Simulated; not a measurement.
# Sm6S8, a composed functional: a self-consistent calculation at fixed positions

Program: an electronic-structure code (development build), plane waves with its own PAW datasets. The cell matches entry 1539161 of the Crystallography Open Database, at 1.032 times its volume per atom.

## Input

Lengths are in Å, energies in eV and positions fractional. Keys for the starting density, mixing and convergence are left out.

```yaml
crystal:
  lattice:
    - [-4.31679956, 4.31679956, 4.31679956]
    - [4.31679956, -4.31679956, 4.31679956]
    - [4.31679956, 4.31679956, -4.31679956]
  atoms:
    - { symbol: Sm, position: [0.25, 0.625, 0.375] }
    - { symbol: Sm, position: [0.375, 0.25, 0.625] }
    - { symbol: Sm, position: [0.75, 0.875, 0.125] }
    - { symbol: Sm, position: [0.125, 0.75, 0.875] }
    - { symbol: Sm, position: [0.625, 0.375, 0.25] }
    - { symbol: Sm, position: [0.875, 0.125, 0.75] }
    - { symbol: S, position: [0.144, 0.144, 0.144] }
    - { symbol: S, position: [0.856, 0.5, 0.0] }
    - { symbol: S, position: [0.5, 0.0, 0.356] }
    - { symbol: S, position: [0.0, 0.856, 0.5] }
    - { symbol: S, position: [0.356, 0.5, 0.0] }
    - { symbol: S, position: [0.644, 0.644, 0.644] }
    - { symbol: S, position: [0.0, 0.356, 0.5] }
    - { symbol: S, position: [0.5, 0.0, 0.856] }
kpoints:
  mp_grid: { grid: [3, 3, 3], shift: [0.5, 0.5, 0.5] }
magnetization:
  spin_polarized: false
scf:
  occupations: { method: fermi_dirac }
  lower_state_search: "off"
hamiltonian:
  pseudopotentials: { kind: paw }
  xc: { exchange: { rpbe: 0.83, b88: 0.17 }, correlation: pbe }
basis:
  ecutwfc: 420
```

## Result

- Free energy: -56794.2037 eV per cell, -4056.7288 eV per atom (its zero depends on the PAW datasets)
- Energy extrapolated to zero smearing: -56791.8150 eV per cell
- Valence electrons: 144
- k-points at the start of the run: 4
- Spin: not polarised

Electrons near each atom are the smooth valence density's integral over a sphere (radii in Å: Sm 1.40, S 1.32). The spheres may overlap, only waves up to 11 Å⁻¹ are summed, and the values aren't ionic charges.

| Atom | Electrons |
|---|---|
| Sm 1 | 13.62 |
| Sm 2 | 13.62 |
| Sm 3 | 13.62 |
| Sm 4 | 13.62 |
| Sm 5 | 13.62 |
| Sm 6 | 13.62 |
| S 7 | 5.37 |
| S 8 | 5.37 |
| S 9 | 5.37 |
| S 10 | 5.37 |
| S 11 | 5.37 |
| S 12 | 5.37 |
| S 13 | 5.37 |
| S 14 | 5.37 |

Long-wave Fourier components of the smooth valence density, as its integral over the cell times exp(-iG·r), in electrons:

| h k l | d, Å | Re | Im |
|---|---|---|---|
| 0 1 1 | 3.525 | 11.5 | 21.5 |
| 0 1 -2 | 3.525 | 11.5 | 21.5 |
| 1 0 -2 | 3.525 | -11.5 | -21.5 |
| 1 1 -2 | 3.525 | -11.5 | -21.5 |
| 1 -2 0 | 3.525 | 11.5 | 21.5 |
| 1 -2 1 | 3.525 | -11.5 | -21.5 |
| 2 0 -1 | 3.525 | 11.5 | -21.5 |
| 2 -1 0 | 3.525 | -11.5 | 21.5 |
| 2 -1 -1 | 3.525 | -11.5 | 21.5 |
| 0 2 -1 | 3.525 | -11.5 | 21.5 |
| 1 0 1 | 3.525 | 11.5 | 21.5 |
| 1 1 0 | 3.525 | 11.5 | 21.5 |
| 0 0 2 | 3.052 | -9.10 | 0.00 |
| 0 2 0 | 3.052 | -9.10 | 0.00 |

This state isn't known to be the ground state.
